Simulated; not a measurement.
# Pb3Li5Ag2Bi2, r2SCAN: a self-consistent calculation at fixed positions

Program: an electronic-structure code (development build), plane waves with its own PAW datasets. The cell is a stack of two films. It was generated, and needn't be a real material.

## Input

Lengths are in Å, energies in eV and positions fractional. Keys for the starting density, mixing and convergence are left out.

```yaml
crystal:
  lattice:
    - [4.754166, -0.033533, -0.012155]
    - [-0.033533, 4.728036, 0.021685]
    - [-0.030399, 0.054233, 12.005318]
  atoms:
    - { symbol: Pb, position: [0.288814, 0.69538, 0.088572] }
    - { symbol: Pb, position: [0.802947, 0.201896, 0.079094] }
    - { symbol: Pb, position: [0.810127, 0.728394, 0.254511] }
    - { symbol: Li, position: [0.205423, 0.112531, 0.263449] }
    - { symbol: Ag, position: [0.261797, 0.500178, 0.48576] }
    - { symbol: Ag, position: [0.752895, 0.019881, 0.777531] }
    - { symbol: Bi, position: [0.789466, 0.570147, 0.63418] }
    - { symbol: Bi, position: [0.347343, 0.030245, 0.90777] }
    - { symbol: Li, position: [0.292629, 0.064621, 0.636788] }
    - { symbol: Li, position: [0.777843, 0.541154, 0.89016] }
    - { symbol: Li, position: [0.793085, 0.043531, 0.454156] }
    - { symbol: Li, position: [0.29458, 0.48256, 0.776734] }
kpoints:
  mp_grid: { grid: [4, 4, 2], shift: [0.0, 0.0, 0.0] }
magnetization:
  spin_polarized: false
scf:
  occupations: { method: fermi_dirac, width: 0.0286 }
  lower_state_search: "off"
hamiltonian:
  pseudopotentials: { kind: paw }
  xc: r2scan
basis:
  ecutwfc: 500
```

## Result

- Free energy: -76818.2065 eV per cell, -6401.5172 eV per atom (its zero depends on the PAW datasets)
- Energy extrapolated to zero smearing: -76818.2014 eV per cell
- Valence electrons: 125
- k-points at the start of the run: 20
- Spin: not polarised

Electrons near each atom are the smooth valence density's integral over a sphere (radii in Å: Pb 1.40, Li 1.40, Ag 1.40, Bi 1.40). The spheres may overlap, only waves up to 11 Å⁻¹ are summed, and the values aren't ionic charges.

| Atom | Electrons |
|---|---|
| Pb 1 | 12.18 |
| Pb 2 | 12.10 |
| Pb 3 | 12.09 |
| Li 4 | 2.59 |
| Ag 5 | 17.95 |
| Ag 6 | 18.26 |
| Bi 7 | 12.95 |
| Bi 8 | 13.14 |
| Li 9 | 2.53 |
| Li 10 | 2.68 |
| Li 11 | 2.44 |
| Li 12 | 2.72 |

Long-wave Fourier components of the smooth valence density, as its integral over the cell times exp(-iG·r), in electrons:

| h k l | d, Å | Re | Im |
|---|---|---|---|
| 0 0 1 | 12.005 | 7.75 | 11.4 |
| 0 0 2 | 6.002 | 1.50 | -9.17 |
| 1 0 0 | 4.754 | 0.60 | 9.19 |
| 0 1 0 | 4.728 | 0.34 | 8.40 |
| 1 0 -1 | 4.427 | 4.89 | 11.0 |
| 0 1 1 | 4.412 | 37.0 | 8.30 |
| 1 0 1 | 4.412 | -15.2 | -2.38 |
| 0 1 -1 | 4.385 | 18.8 | -16.6 |
| 0 0 3 | 4.002 | -15.6 | -8.93 |
| 1 0 -2 | 3.736 | -15.1 | -26.9 |
| 0 1 2 | 3.730 | -14.6 | 8.79 |
| 1 0 2 | 3.718 | 3.18 | -40.4 |
| 0 1 -2 | 3.698 | -25.7 | -25.3 |
| 1 -1 0 | 3.376 | -5.99 | 14.7 |

This state isn't known to be the ground state.
